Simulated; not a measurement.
# BaHo2NiO5, a composed functional: a self-consistent calculation at fixed positions

Program: an electronic-structure code (development build), plane waves with its own PAW datasets. The cell is a slab in vacuum. It was generated, and needn't be a real material.

## Input

Lengths are in Å, energies in eV and positions fractional. Keys for the starting density, mixing and convergence are left out.

```yaml
crystal:
  lattice:
    - [5.635316, 0.0, 0.0]
    - [0.077688, 3.714876, 0.0]
    - [0.0, 0.0, 18.532731]
  atoms:
    - { symbol: Ba, position: [0.110435, 0.015004, 0.046135] }
    - { symbol: Ho, position: [0.099963, 0.611574, 0.210329], spin: 4.0 }
    - { symbol: Ho, position: [0.625311, 0.051674, 0.162003], spin: 4.0 }
    - { symbol: Ni, position: [0.586084, 0.539706, 0.044946], spin: 2.0 }
    - { symbol: O, position: [0.352379, 0.547671, 0.136006] }
    - { symbol: O, position: [0.837124, 0.559853, 0.139968] }
    - { symbol: O, position: [0.353985, 0.091356, 0.250765] }
    - { symbol: O, position: [0.879707, 0.068943, 0.252356] }
    - { symbol: O, position: [0.552517, 0.068879, 0.034609] }
kpoints:
  mp_grid: { grid: [3, 5, 1], shift: [0.5, 0.5, 0.0] }
magnetization:
  spin_polarized: true
scf:
  occupations: { method: fermi_dirac }
hamiltonian:
  pseudopotentials: { kind: paw }
  xc: { exchange: rpw86, correlation: pbe }
basis:
  ecutwfc: 420
```

## Result

- Free energy: -37515.7854 eV per cell, -4168.4206 eV per atom (its zero depends on the PAW datasets)
- Energy extrapolated to zero smearing: -37515.7108 eV per cell
- Valence electrons: 100
- k-points at the start of the run: 8
- Spin: collinear
- Total spin moment of the cell: about 10.0 μB

Electrons near each atom are the smooth valence density's integral over a sphere (radii in Å: Ba 1.40, Ho 1.40, Ni 1.38, O 0.95). The spheres may overlap, only waves up to 11 Å⁻¹ are summed, and the values aren't ionic charges. The spin moments are the program's own, from other spheres that don't overlap.

| Atom | Electrons | Spin moment, μB |
|---|---|---|
| Ba 1 | 7.40 | -0.01 |
| Ho 2 | 19.30 | 3.90 |
| Ho 3 | 19.09 | 3.88 |
| Ni 4 | 18.05 | 0.82 |
| O 5 | 5.75 | 0.13 |
| O 6 | 5.80 | 0.08 |
| O 7 | 5.51 | 0.40 |
| O 8 | 5.57 | 0.34 |
| O 9 | 5.72 | 0.13 |

Long-wave Fourier components of the smooth valence density, as its integral over the cell times exp(-iG·r), in electrons:

| h k l | d, Å | Re | Im |
|---|---|---|---|
| 0 0 1 | 18.533 | 55.6 | -67.8 |
| 0 0 2 | 9.266 | -12.6 | -54.8 |
| 0 0 3 | 6.178 | -19.7 | -4.27 |
| 1 0 0 | 5.634 | -12.2 | 7.79 |
| 1 0 1 | 5.391 | -15.4 | 9.74 |
| 1 0 -1 | 5.391 | -18.9 | 9.90 |
| 1 0 2 | 4.814 | -10.7 | 20.4 |
| 1 0 -2 | 4.814 | -28.8 | -2.45 |
| 0 0 4 | 4.633 | 12.2 | 6.62 |
| 1 0 3 | 4.163 | 5.30 | 20.3 |
| 1 0 -3 | 4.163 | -19.9 | -21.9 |
| 0 1 0 | 3.715 | -2.84 | 4.50 |
| 0 0 5 | 3.707 | 21.2 | -15.1 |
| 0 1 1 | 3.642 | -2.96 | 2.16 |

This state isn't known to be the ground state. An open f shell has many self-consistent states, and a run often ends in a higher one.
